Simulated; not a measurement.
# Cu2Cr4O8, r2SCAN: a self-consistent calculation at fixed positions

Program: an electronic-structure code (development build), plane waves with its own PAW datasets. The cell is a known structure type with other elements put in, at an estimated volume. It was generated, and needn't be a real material.

## Input

Lengths are in Å, energies in eV and positions fractional. Keys for the starting density, mixing and convergence are left out.

```yaml
crystal:
  lattice:
    - [0.0, 4.13771329, 4.13771329]
    - [4.13771329, 0.0, 4.13771329]
    - [4.13771329, 4.13771329, 0.0]
  atoms:
    - { symbol: Cu, position: [0.125, 0.125, 0.125] }
    - { symbol: Cu, position: [0.875, 0.875, 0.875] }
    - { symbol: Cr, position: [0.5, 0.5, 0.5] }
    - { symbol: Cr, position: [0.0, 0.5, 0.5] }
    - { symbol: Cr, position: [0.5, 0.5, 0.0] }
    - { symbol: Cr, position: [0.5, 0.0, 0.5] }
    - { symbol: O, position: [0.2642, 0.2642, 0.2642] }
    - { symbol: O, position: [0.2926, 0.7358, 0.7358] }
    - { symbol: O, position: [0.2642, 0.2642, 0.7074] }
    - { symbol: O, position: [0.7358, 0.2926, 0.7358] }
    - { symbol: O, position: [0.7074, 0.2642, 0.2642] }
    - { symbol: O, position: [0.7358, 0.7358, 0.7358] }
    - { symbol: O, position: [0.2642, 0.7074, 0.2642] }
    - { symbol: O, position: [0.7358, 0.7358, 0.2926] }
kpoints:
  mp_grid: { grid: [4, 4, 4], shift: [0.0, 0.0, 0.0] }
magnetization:
  spin_polarized: false
scf:
  occupations: { method: fermi_dirac }
  lower_state_search: "off"
hamiltonian:
  pseudopotentials: { kind: paw }
  xc: r2scan
basis:
  ecutwfc: 500
```

## Result

- Free energy: -31341.6636 eV per cell, -2238.6903 eV per atom (its zero depends on the PAW datasets)
- Energy extrapolated to zero smearing: -31341.3580 eV per cell
- Valence electrons: 142
- k-points at the start of the run: 8
- Spin: not polarised

Electrons near each atom are the smooth valence density's integral over a sphere (radii in Å: Cu 1.40, Cr 1.40, O 0.95). The spheres may overlap, only waves up to 11 Å⁻¹ are summed, and the values aren't ionic charges.

| Atom | Electrons |
|---|---|
| Cu 1 | 18.78 |
| Cu 2 | 18.78 |
| Cr 3 | 14.35 |
| Cr 4 | 14.35 |
| Cr 5 | 14.35 |
| Cr 6 | 14.35 |
| O 7 | 5.78 |
| O 8 | 5.78 |
| O 9 | 5.78 |
| O 10 | 5.78 |
| O 11 | 5.78 |
| O 12 | 5.78 |
| O 13 | 5.78 |
| O 14 | 5.78 |

Long-wave Fourier components of the smooth valence density, as its integral over the cell times exp(-iG·r), in electrons:

| h k l | d, Å | Re | Im |
|---|---|---|---|
| 0 0 1 | 4.778 | -5.00 | 0.00 |
| 0 1 0 | 4.778 | -5.00 | 0.00 |
| 1 0 0 | 4.778 | -5.00 | 0.00 |
| 1 1 1 | 4.778 | 5.00 | 0.00 |
| 1 2 1 | 2.926 | -29.9 | 0.00 |
| 2 1 1 | 2.926 | -29.9 | 0.00 |
| 0 1 -1 | 2.926 | 29.9 | 0.00 |
| 1 0 -1 | 2.926 | 29.9 | 0.00 |
| 1 1 2 | 2.926 | -29.9 | 0.00 |
| 1 -1 0 | 2.926 | 29.9 | 0.00 |
| 0 1 2 | 2.495 | -33.6 | 0.00 |
| 0 2 1 | 2.495 | -33.6 | 0.00 |
| 1 0 2 | 2.495 | -33.6 | 0.00 |
| 1 1 -1 | 2.495 | 33.6 | 0.00 |

This state isn't known to be the ground state.
